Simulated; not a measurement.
# K2CdSe2O6Pt, r2SCAN: a self-consistent calculation at fixed positions

Program: an electronic-structure code (development build), plane waves with its own PAW datasets. The cell is a crystal's, with a point defect. It was generated, and needn't be a real material.

## Input

Lengths are in Å, energies in eV and positions fractional. Keys for the starting density, mixing and convergence are left out.

```yaml
crystal:
  lattice:
    - [6.030851, 0.01357, 0.071305]
    - [-3.003674, 5.204301, 0.131904]
    - [0.071214, -3.259565, 6.634836]
  atoms:
    - { symbol: K, position: [0.843802, 0.631787, 0.386968] }
    - { symbol: K, position: [0.205618, 0.395248, 0.593247] }
    - { symbol: Cd, position: [0.005542, 0.015678, 0.034757] }
    - { symbol: Se, position: [0.650404, 0.275952, 0.870444] }
    - { symbol: Se, position: [0.383482, 0.730003, 0.138321] }
    - { symbol: O, position: [0.729151, 0.993514, 0.741739] }
    - { symbol: O, position: [0.743127, 0.479264, 0.776666] }
    - { symbol: O, position: [0.26484, 0.016809, 0.777698] }
    - { symbol: O, position: [0.245324, 0.02083, 0.24814] }
    - { symbol: O, position: [0.715696, 0.953626, 0.209795] }
    - { symbol: O, position: [0.291131, 0.50435, 0.230323] }
    - { symbol: Pt, position: [0.447339, 0.047024, 0.493943] }
kpoints:
  mp_grid: { grid: [4, 4, 3], shift: [0.5, 0.0, 0.5] }
magnetization:
  spin_polarized: false
scf:
  occupations: { method: fermi_dirac, width: 0.0632 }
  lower_state_search: "off"
hamiltonian:
  pseudopotentials: { kind: paw }
  xc: r2scan
total_charge: 2
basis:
  ecutwfc: 500
```

## Result

- Free energy: -38263.1668 eV per cell, -3188.5972 eV per atom (its zero depends on the PAW datasets)
- Energy extrapolated to zero smearing: -38263.1290 eV per cell
- Valence electrons: 122
- k-points at the start of the run: 24
- Spin: not polarised

Electrons near each atom are the smooth valence density's integral over a sphere (radii in Å: K 1.40, Cd 1.40, Se 1.40, O 0.95, Pt 1.40). The spheres may overlap, only waves up to 11 Å⁻¹ are summed, and the values aren't ionic charges.

| Atom | Electrons |
|---|---|
| K 1 | 7.79 |
| K 2 | 7.80 |
| Cd 3 | 18.50 |
| Se 4 | 16.70 |
| Se 5 | 16.50 |
| O 6 | 5.47 |
| O 7 | 5.99 |
| O 8 | 5.45 |
| O 9 | 5.53 |
| O 10 | 5.70 |
| O 11 | 5.82 |
| Pt 12 | 16.67 |

Long-wave Fourier components of the smooth valence density, as its integral over the cell times exp(-iG·r), in electrons:

| h k l | d, Å | Re | Im |
|---|---|---|---|
| 0 0 1 | 6.735 | 12.3 | -5.73 |
| 1 0 0 | 5.124 | -12.9 | -4.45 |
| 1 -1 0 | 5.059 | -6.17 | -6.38 |
| 0 1 -1 | 4.963 | -18.3 | 5.93 |
| 0 1 0 | 4.751 | 27.1 | -4.90 |
| 1 -1 1 | 4.608 | 30.4 | 2.33 |
| 1 0 -1 | 4.545 | 31.0 | 8.79 |
| 1 0 1 | 3.730 | -5.13 | 4.92 |
| 1 -1 -1 | 3.648 | -4.12 | 14.9 |
| 0 1 -2 | 3.514 | -2.08 | 0.25 |
| 0 0 2 | 3.367 | -1.84 | -5.54 |
| 0 1 1 | 3.295 | 29.5 | -1.94 |
| 1 -1 2 | 3.175 | 38.2 | -14.7 |
| 1 0 -2 | 3.119 | 30.7 | -1.35 |

This state isn't known to be the ground state.
